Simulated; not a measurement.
# La2O3, PBE0 with spin-orbit coupling: a self-consistent calculation at fixed positions

Program: an electronic-structure code (development build), plane waves with its own PAW datasets. The cell is a known structure type with other elements put in, at an estimated volume. It was generated, and needn't be a real material.

## Input

Lengths are in Å, energies in eV and positions fractional. Keys for the starting density, mixing and convergence are left out.

```yaml
crystal:
  lattice:
    - [3.921526, 0.0, 0.0]
    - [-1.960763, 3.396144, 0.0]
    - [0.0, 0.0, 6.11147]
  atoms:
    - { symbol: La, position: [0.3333, 0.6667, 0.25] }
    - { symbol: La, position: [0.6667, 0.3333, 0.75] }
    - { symbol: O, position: [0.25, 0.25, 0.0] }
    - { symbol: O, position: [0.75, 0.0, 0.0] }
    - { symbol: O, position: [0.0, 0.75, 0.0] }
kpoints:
  mp_grid: { grid: [3, 3, 2], shift: [0, 0, 0] }
magnetization:
  noncollinear: true
  spin_orbit: true
scf:
  occupations: { method: gaussian, width: 0.0819 }
hamiltonian:
  pseudopotentials: { kind: paw_fr }
  xc: pbe0
basis:
  ecutwfc: 420
```

## Result

The hybrid ran on the mesh above. Its free energy and density were then corrected to a 5×5×3 mesh, by adding the change that a PBE run showed between the two meshes.

- Free energy: -14198.9119 eV per cell, -2839.7824 eV per atom (its zero depends on the PAW datasets)
- Valence electrons: 40
- k-points at the start of the run: 8
- Spin: spinor wavefunctions, with every site's spin moment under 0.01 μB

Electrons near each atom are the smooth valence density's integral over a sphere (radii in Å: La 1.40, O 0.95). The spheres may overlap, only waves up to 11 Å⁻¹ are summed, and the values aren't ionic charges.

| Atom | Electrons |
|---|---|
| La 1 | 8.60 |
| La 2 | 8.60 |
| O 3 | 5.81 |
| O 4 | 5.81 |
| O 5 | 5.81 |

Long-wave Fourier components of the smooth valence density, as its integral over the cell times exp(-iG·r), in electrons:

| h k l | d, Å | Re | Im |
|---|---|---|---|
| 0 0 1 | 6.112 | 16.9 | 0.00 |
| 1 0 0 | 3.396 | -0.23 | 0.00 |
| 0 1 0 | 3.396 | -0.23 | 0.00 |
| 1 -1 0 | 3.396 | -0.24 | 0.00 |
| 0 0 2 | 3.056 | 5.40 | 0.00 |
| 1 0 1 | 2.969 | -2.76 | 0.00 |
| 1 0 -1 | 2.969 | 11.1 | 0.00 |
| 0 1 1 | 2.969 | 11.1 | 0.00 |
| 0 1 -1 | 2.969 | -2.76 | 0.00 |
| 1 -1 1 | 2.969 | 11.1 | 0.00 |
| 1 -1 -1 | 2.969 | -2.76 | 0.00 |
| 0 1 2 | 2.272 | 5.47 | 0.00 |
| 0 1 -2 | 2.272 | 5.68 | 0.00 |
| 1 0 2 | 2.272 | 5.68 | 0.00 |

A later search on this cell and these settings reached a lower state, so the state above isn't the ground state.
